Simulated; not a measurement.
# Cs2YCl6Na, PBE: a self-consistent calculation at fixed positions

Program: an electronic-structure code (development build), plane waves with its own PAW datasets. The cell matches entry 4344487 of the Crystallography Open Database, at 1.014 times its volume per atom.

## Input

Lengths are in Å, energies in eV and positions fractional. Keys for the starting density, mixing and convergence are left out.

```yaml
crystal:
  lattice:
    - [0.0, 5.394284, 5.394284]
    - [5.394284, 0.0, 5.394284]
    - [5.394284, 5.394284, 0.0]
  atoms:
    - { symbol: Cs, position: [0.25, 0.25, 0.25] }
    - { symbol: Cs, position: [0.75, 0.75, 0.75] }
    - { symbol: "Y", position: [0.0, 0.0, 0.0] }
    - { symbol: Cl, position: [0.7561, 0.2439, 0.2439] }
    - { symbol: Cl, position: [0.2439, 0.7561, 0.2439] }
    - { symbol: Cl, position: [0.2439, 0.7561, 0.7561] }
    - { symbol: Cl, position: [0.7561, 0.2439, 0.7561] }
    - { symbol: Cl, position: [0.2439, 0.2439, 0.7561] }
    - { symbol: Cl, position: [0.7561, 0.7561, 0.2439] }
    - { symbol: Na, position: [0.5, 0.5, 0.5] }
kpoints:
  mp_grid: { grid: [3, 3, 3], shift: [0.0, 0.0, 0.0] }
magnetization:
  spin_polarized: false
scf:
  occupations: { method: fermi_dirac }
  lower_state_search: "off"
hamiltonian:
  pseudopotentials: { kind: paw }
  xc: pbe
basis:
  ecutwfc: 420
```

## Result

- Free energy: -23175.2149 eV per cell, -2317.5215 eV per atom (its zero depends on the PAW datasets)
- Energy extrapolated to zero smearing: -23175.2149 eV per cell
- Valence electrons: 80
- k-points at the start of the run: 4
- Spin: not polarised

Electrons near each atom are the smooth valence density's integral over a sphere (radii in Å: Cs 1.40, Y 1.40, Cl 1.28, Na 1.40). The spheres may overlap, only waves up to 11 Å⁻¹ are summed, and the values aren't ionic charges.

| Atom | Electrons |
|---|---|
| Cs 1 | 6.68 |
| Cs 2 | 6.68 |
| Y 3 | 8.83 |
| Cl 4 | 6.25 |
| Cl 5 | 6.25 |
| Cl 6 | 6.25 |
| Cl 7 | 6.25 |
| Cl 8 | 6.25 |
| Cl 9 | 6.25 |
| Na 10 | 8.27 |

Long-wave Fourier components of the smooth valence density, as its integral over the cell times exp(-iG·r), in electrons:

| h k l | d, Å | Re | Im |
|---|---|---|---|
| 0 0 1 | 6.229 | 2.04 | 0.00 |
| 0 1 0 | 6.229 | 2.04 | 0.00 |
| 1 0 0 | 6.229 | 2.04 | 0.00 |
| 1 1 1 | 6.229 | 2.04 | 0.00 |
| 0 1 1 | 5.394 | 15.4 | 0.00 |
| 1 0 1 | 5.394 | 15.4 | 0.00 |
| 1 1 0 | 5.394 | 15.4 | 0.00 |
| 0 1 -1 | 3.814 | 13.2 | 0.00 |
| 1 0 -1 | 3.814 | 13.2 | 0.00 |
| 1 1 2 | 3.814 | 13.2 | 0.00 |
| 1 2 1 | 3.814 | 13.2 | 0.00 |
| 1 -1 0 | 3.814 | 13.2 | 0.00 |
| 2 1 1 | 3.814 | 13.2 | 0.00 |
| 0 1 2 | 3.253 | -1.49 | 0.00 |

This state isn't known to be the ground state.
